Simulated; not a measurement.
# Nd2AuTl, a composed functional: a self-consistent calculation at fixed positions

Program: an electronic-structure code (development build), plane waves with its own PAW datasets. The cell is a known structure type with other elements put in, then strained and with its atoms displaced. It was generated, and needn't be a real material.

## Input

Lengths are in Å, energies in eV and positions fractional. Keys for the starting density, mixing and convergence are left out.

```yaml
crystal:
  lattice:
    - [-0.050442, 3.828245, 3.882987]
    - [3.705098, 0.043874, 3.788671]
    - [3.758597, 3.787428, -0.009625]
  atoms:
    - { symbol: Nd, position: [0.256423, 0.234017, 0.255929] }
    - { symbol: Au, position: [0.753249, 0.776862, 0.743363] }
    - { symbol: Nd, position: [0.490725, 0.512754, 0.514667] }
    - { symbol: Tl, position: [0.995384, 0.003654, 0.993891] }
kpoints:
  mp_grid: { grid: [4, 4, 4], shift: [0.0, 0.5, 0.0] }
magnetization:
  spin_polarized: false
scf:
  occupations: { method: fermi_dirac }
  lower_state_search: standard
hamiltonian:
  pseudopotentials: { kind: paw }
  xc: { exchange: r2scan, correlation: pbesol }
basis:
  ecutwfc: 500
```

## Result

- Free energy: -39357.3934 eV per cell, -9839.3484 eV per atom (its zero depends on the PAW datasets)
- Energy extrapolated to zero smearing: -39357.0829 eV per cell
- Valence electrons: 60
- k-points at the start of the run: 32
- Spin: not polarised

Electrons near each atom are the smooth valence density's integral over a sphere (radii in Å: Nd 1.40, Au 1.40, Tl 1.40). The spheres may overlap, only waves up to 11 Å⁻¹ are summed, and the values aren't ionic charges.

| Atom | Electrons |
|---|---|
| Nd 1 | 11.66 |
| Au 2 | 17.77 |
| Nd 3 | 11.62 |
| Tl 4 | 11.36 |

Long-wave Fourier components of the smooth valence density, as its integral over the cell times exp(-iG·r), in electrons:

| h k l | d, Å | Re | Im |
|---|---|---|---|
| 1 0 0 | 4.452 | -0.01 | 5.38 |
| 0 0 1 | 4.389 | -0.87 | 6.91 |
| 1 1 1 | 4.374 | -2.29 | -4.01 |
| 0 1 0 | 4.308 | 3.64 | 6.06 |
| 1 1 0 | 3.839 | -5.11 | 1.98 |
| 1 0 1 | 3.785 | -5.35 | 0.66 |
| 0 1 1 | 3.756 | -5.35 | -0.08 |
| 2 1 1 | 2.726 | 28.3 | -1.77 |
| 1 0 -1 | 2.722 | 28.3 | 0.12 |
| 1 1 2 | 2.668 | 27.5 | -1.85 |
| 0 1 -1 | 2.666 | 27.3 | -1.72 |
| 1 -1 0 | 2.664 | 27.3 | 1.84 |
| 1 2 1 | 2.649 | 26.7 | -3.49 |
| 2 1 0 | 2.339 | -1.48 | -4.17 |

This state isn't known to be the ground state.
